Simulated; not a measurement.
# Ba2Br2F2, a composed functional: a self-consistent calculation at fixed positions

Program: an electronic-structure code (development build), plane waves with its own PAW datasets. The cell is strained, with displaced atoms. It was generated, and needn't be a real material.

## Input

Lengths are in Å, energies in eV and positions fractional. Keys for the starting density, mixing and convergence are left out.

```yaml
crystal:
  lattice:
    - [4.549918, 0.012434, 0.000172]
    - [0.012434, 4.58269, -0.006973]
    - [0.000284, -0.01151, 7.512045]
  atoms:
    - { symbol: Ba, position: [0.222566, 0.24642, 0.185715] }
    - { symbol: Ba, position: [0.639732, 0.677155, 0.82529] }
    - { symbol: Br, position: [0.194902, 0.260965, 0.666154] }
    - { symbol: Br, position: [0.827286, 0.768373, 0.403393] }
    - { symbol: F, position: [0.727381, 0.162475, 0.97034] }
    - { symbol: F, position: [0.238313, 0.776536, 0.069586] }
kpoints:
  mp_grid: { grid: [4, 4, 3], shift: [0.5, 0.5, 0.0] }
magnetization:
  spin_polarized: false
scf:
  occupations: { method: fermi_dirac }
  lower_state_search: "off"
hamiltonian:
  pseudopotentials: { kind: paw }
  xc: { exchange: r2scan, correlation: pbe }
basis:
  ecutwfc: 500
```

## Result

- Free energy: -19145.9034 eV per cell, -3190.9839 eV per atom (its zero depends on the PAW datasets)
- Energy extrapolated to zero smearing: -19145.9034 eV per cell
- Valence electrons: 48
- k-points at the start of the run: 24
- Spin: not polarised

Electrons near each atom are the smooth valence density's integral over a sphere (radii in Å: Ba 1.40, Br 1.40, F 0.96). The spheres may overlap, only waves up to 11 Å⁻¹ are summed, and the values aren't ionic charges.

| Atom | Electrons |
|---|---|
| Ba 1 | 7.36 |
| Ba 2 | 7.36 |
| Br 3 | 6.18 |
| Br 4 | 6.16 |
| F 5 | 6.76 |
| F 6 | 6.78 |

Long-wave Fourier components of the smooth valence density, as its integral over the cell times exp(-iG·r), in electrons:

| h k l | d, Å | Re | Im |
|---|---|---|---|
| 0 0 1 | 7.512 | 11.5 | -0.03 |
| 0 1 0 | 4.583 | 2.21 | 0.25 |
| 1 0 0 | 4.550 | 0.74 | -1.58 |
| 0 1 -1 | 3.917 | 1.84 | 1.54 |
| 0 1 1 | 3.907 | 4.07 | -3.44 |
| 1 0 1 | 3.892 | -10.1 | -4.78 |
| 1 0 -1 | 3.892 | 2.18 | 3.07 |
| 0 0 2 | 3.756 | 2.87 | -1.72 |
| 1 1 0 | 3.238 | -1.18 | -0.15 |
| 1 -1 0 | 3.220 | 2.80 | 2.58 |
| 1 1 -1 | 2.975 | 7.70 | 1.16 |
| 1 1 1 | 2.971 | 13.4 | -0.35 |
| 1 -1 1 | 2.962 | -13.3 | 3.75 |
| 1 -1 -1 | 2.957 | -7.79 | -0.14 |

This state isn't known to be the ground state.
